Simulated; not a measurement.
# ThCl6Cs2, a composed functional: a self-consistent calculation at fixed positions

Program: an electronic-structure code (development build), plane waves with its own PAW datasets. The cell is strained, with displaced atoms. It was generated, and needn't be a real material.

## Input

Lengths are in Å, energies in eV and positions fractional. Keys for the starting density, mixing and convergence are left out.

```yaml
crystal:
  lattice:
    - [7.630393, -0.001322, -0.005681]
    - [-3.816342, 6.594762, 0.008199]
    - [-0.004505, 0.004907, 6.036774]
  atoms:
    - { symbol: Th, position: [0.005659, 0.993074, 0.012478] }
    - { symbol: Cl, position: [0.16814, 0.8223, 0.261259] }
    - { symbol: Cl, position: [0.173196, 0.364877, 0.268409] }
    - { symbol: Cl, position: [0.636189, 0.820003, 0.237885] }
    - { symbol: Cl, position: [0.801509, 0.175407, 0.738535] }
    - { symbol: Cl, position: [0.32899, 0.155028, 0.741961] }
    - { symbol: Cl, position: [0.802301, 0.625436, 0.72632] }
    - { symbol: Cs, position: [0.325647, 0.669982, 0.727641] }
    - { symbol: Cs, position: [0.656625, 0.342736, 0.244435] }
kpoints:
  mp_grid: { grid: [3, 3, 3], shift: [0.0, 0.5, 0.5] }
magnetization:
  spin_polarized: false
scf:
  occupations: { method: fermi_dirac }
  lower_state_search: "off"
hamiltonian:
  pseudopotentials: { kind: paw }
  xc: { exchange: { rpbe: 0.55, rpw86: 0.45 }, correlation: pbesol }
basis:
  ecutwfc: 420
```

## Result

- Free energy: -31295.6789 eV per cell, -3477.2977 eV per atom (its zero depends on the PAW datasets)
- Energy extrapolated to zero smearing: -31295.6789 eV per cell
- Valence electrons: 72
- k-points at the start of the run: 14
- Spin: not polarised

Electrons near each atom are the smooth valence density's integral over a sphere (radii in Å: Th 1.40, Cl 1.28, Cs 1.40). The spheres may overlap, only waves up to 11 Å⁻¹ are summed, and the values aren't ionic charges.

| Atom | Electrons |
|---|---|
| Th 1 | 8.37 |
| Cl 2 | 6.24 |
| Cl 3 | 6.20 |
| Cl 4 | 6.21 |
| Cl 5 | 6.18 |
| Cl 6 | 6.23 |
| Cl 7 | 6.19 |
| Cs 8 | 6.68 |
| Cs 9 | 6.68 |

Long-wave Fourier components of the smooth valence density, as its integral over the cell times exp(-iG·r), in electrons:

| h k l | d, Å | Re | Im |
|---|---|---|---|
| 1 -1 0 | 6.606 | 4.82 | -1.54 |
| 1 0 0 | 6.604 | 4.86 | -0.49 |
| 0 1 0 | 6.594 | 4.95 | 0.89 |
| 0 0 1 | 6.037 | 5.48 | -0.65 |
| 1 -1 -1 | 4.461 | 5.13 | 0.85 |
| 1 0 -1 | 4.457 | 7.33 | 1.51 |
| 0 1 1 | 4.456 | 9.32 | 0.42 |
| 1 0 1 | 4.455 | 4.26 | 0.16 |
| 1 -1 1 | 4.452 | 8.52 | -1.99 |
| 0 1 -1 | 4.449 | 5.59 | -0.45 |
| 2 -1 0 | 3.815 | 5.50 | -1.15 |
| 1 -2 0 | 3.810 | 5.59 | -0.85 |
| 1 1 0 | 3.809 | 5.74 | -1.56 |
| 2 -2 0 | 3.303 | -11.3 | -2.60 |

This state isn't known to be the ground state.
